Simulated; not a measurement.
# Si4Pd4Ru2As4, a composed functional: a self-consistent calculation at fixed positions

Program: an electronic-structure code (development build), plane waves with its own PAW datasets. The cell is a stack of two films. It was generated, and needn't be a real material.

## Input

Lengths are in Å, energies in eV and positions fractional. Keys for the starting density, mixing and convergence are left out.

```yaml
crystal:
  lattice:
    - [3.26909, 0.000969, 0.003046]
    - [-0.001798, -6.07243, 0.005564]
    - [0.011722, -0.011541, 12.557201]
  atoms:
    - { symbol: Si, position: [0.835809, 0.176386, 0.362054] }
    - { symbol: Si, position: [0.346562, 0.332016, 0.098953] }
    - { symbol: Si, position: [0.848597, 0.671828, 0.023502] }
    - { symbol: Si, position: [0.411997, 0.824619, 0.283685] }
    - { symbol: Pd, position: [0.867339, 0.005389, 0.169381] }
    - { symbol: Pd, position: [0.382847, 0.45874, 0.421398] }
    - { symbol: Pd, position: [0.861839, 0.478258, 0.224533] }
    - { symbol: Pd, position: [0.345074, 0.980361, 0.485315] }
    - { symbol: Ru, position: [0.677068, 0.439935, 0.703272] }
    - { symbol: Ru, position: [0.16439, 0.938022, 0.92599] }
    - { symbol: As, position: [0.6356, 0.800575, 0.778218] }
    - { symbol: As, position: [0.653042, 0.066889, 0.631771] }
    - { symbol: As, position: [0.1677, 0.565263, 0.565531] }
    - { symbol: As, position: [0.182339, 0.303125, 0.844827] }
kpoints:
  mp_grid: { grid: [6, 3, 2], shift: [0.5, 0.0, 0.5] }
magnetization:
  spin_polarized: false
scf:
  occupations: { method: cold, width: 0.0727 }
  lower_state_search: "off"
hamiltonian:
  pseudopotentials: { kind: paw }
  xc: { exchange: rpw86, correlation: none }
basis:
  ecutwfc: 420
```

## Result

- Free energy: -61425.8804 eV per cell, -4387.5629 eV per atom (its zero depends on the PAW datasets)
- Energy extrapolated to zero smearing: -61425.8802 eV per cell
- Valence electrons: 180
- k-points at the start of the run: 18
- Spin: not polarised

Electrons near each atom are the smooth valence density's integral over a sphere (radii in Å: Si 1.40, Pd 1.40, Ru 1.40, As 1.40). The spheres may overlap, only waves up to 11 Å⁻¹ are summed, and the values aren't ionic charges.

| Atom | Electrons |
|---|---|
| Si 1 | 3.51 |
| Si 2 | 3.26 |
| Si 3 | 3.27 |
| Si 4 | 3.34 |
| Pd 5 | 17.40 |
| Pd 6 | 17.75 |
| Pd 7 | 17.44 |
| Pd 8 | 17.57 |
| Ru 9 | 15.38 |
| Ru 10 | 15.14 |
| As 11 | 14.22 |
| As 12 | 14.44 |
| As 13 | 14.66 |
| As 14 | 14.05 |

Long-wave Fourier components of the smooth valence density, as its integral over the cell times exp(-iG·r), in electrons:

| h k l | d, Å | Re | Im |
|---|---|---|---|
| 0 0 1 | 12.557 | -21.1 | 13.1 |
| 0 0 2 | 6.279 | -11.4 | -4.43 |
| 0 1 0 | 6.072 | 0.04 | -4.73 |
| 0 1 1 | 5.471 | 13.2 | 6.92 |
| 0 1 -1 | 5.463 | 18.2 | -1.47 |
| 0 1 2 | 4.369 | 16.4 | 1.65 |
| 0 1 -2 | 4.361 | 15.4 | 9.13 |
| 0 0 3 | 4.186 | -32.2 | 8.16 |
| 0 1 3 | 3.449 | -11.2 | 7.41 |
| 0 1 -3 | 3.443 | -10.1 | -9.98 |
| 1 0 0 | 3.269 | -2.95 | -1.22 |
| 1 0 1 | 3.165 | 30.9 | -5.92 |
| 1 0 -1 | 3.162 | 21.8 | 27.3 |
| 0 0 4 | 3.139 | 0.97 | 27.4 |

This state isn't known to be the ground state.
